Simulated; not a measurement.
# Si3Ti6, a composed functional: a self-consistent calculation at fixed positions

Program: an electronic-structure code (development build), plane waves with its own PAW datasets. The cell is a known structure type with other elements put in, then strained and with its atoms displaced. It was generated, and needn't be a real material.

## Input

Lengths are in Å, energies in eV and positions fractional. Keys for the starting density, mixing and convergence are left out.

```yaml
crystal:
  lattice:
    - [3.516033, 6.068174, 0.120091]
    - [-3.397524, 5.999753, 0.105541]
    - [0.00714, 0.063927, 3.374768]
  atoms:
    - { symbol: Si, position: [0.330271, 0.325008, 0.508771] }
    - { symbol: Si, position: [0.663584, 0.669211, 0.483887] }
    - { symbol: Ti, position: [0.599756, 0.399717, 0.95803] }
    - { symbol: Ti, position: [0.393743, 0.996887, 0.021378] }
    - { symbol: Ti, position: [0.989419, 0.602194, 0.017749] }
    - { symbol: Ti, position: [0.247853, 0.74145, 0.481984] }
    - { symbol: Ti, position: [0.769986, 0.987005, 0.481314] }
    - { symbol: Ti, position: [0.9844, 0.259093, 0.493256] }
    - { symbol: Si, position: [0.97809, 0.008289, 0.023084] }
kpoints:
  mp_grid: { grid: [2, 2, 4], shift: [0, 0, 0] }
magnetization:
  spin_polarized: false
scf:
  occupations: { method: cold, width: 0.0104 }
hamiltonian:
  pseudopotentials: { kind: paw }
  xc: { exchange: pbe, correlation: pbe, exx: { coeff: 0.232 } }
basis:
  ecutwfc: 420
```

## Result

The hybrid ran on the mesh above. Its free energy and density were then corrected to a 3×3×5 mesh, by adding the change that a PBE run showed between the two meshes.

- Free energy: -16910.1162 eV per cell, -1878.9018 eV per atom (its zero depends on the PAW datasets)
- Valence electrons: 84
- k-points at the start of the run: 12
- Spin: not polarised

Electrons near each atom are the smooth valence density's integral over a sphere (radii in Å: Si 1.40, Ti 1.40). The spheres may overlap, only waves up to 11 Å⁻¹ are summed, and the values aren't ionic charges.

| Atom | Electrons |
|---|---|
| Si 1 | 3.51 |
| Si 2 | 3.63 |
| Ti 3 | 10.87 |
| Ti 4 | 10.81 |
| Ti 5 | 10.89 |
| Ti 6 | 11.02 |
| Ti 7 | 11.28 |
| Ti 8 | 11.11 |
| Si 9 | 4.26 |

Long-wave Fourier components of the smooth valence density, as its integral over the cell times exp(-iG·r), in electrons:

| h k l | d, Å | Re | Im |
|---|---|---|---|
| 1 0 0 | 6.049 | 5.63 | 1.67 |
| 1 1 0 | 6.030 | 4.77 | -0.07 |
| 0 1 0 | 5.947 | 3.11 | 0.95 |
| 2 1 0 | 3.505 | -13.4 | 2.48 |
| 1 -1 0 | 3.456 | -13.0 | -1.26 |
| 1 2 0 | 3.446 | -14.5 | -1.14 |
| 0 0 1 | 3.373 | -1.85 | -2.39 |
| 2 0 0 | 3.024 | 3.93 | 4.52 |
| 2 2 0 | 3.015 | 4.44 | 1.70 |
| 1 1 1 | 2.992 | -9.84 | 1.40 |
| 1 0 1 | 2.974 | -11.5 | -2.54 |
| 0 2 0 | 2.974 | 4.13 | 1.29 |
| 0 1 1 | 2.954 | -6.14 | -3.05 |
| 1 0 -1 | 2.919 | -8.66 | 1.79 |

This state isn't known to be the ground state.
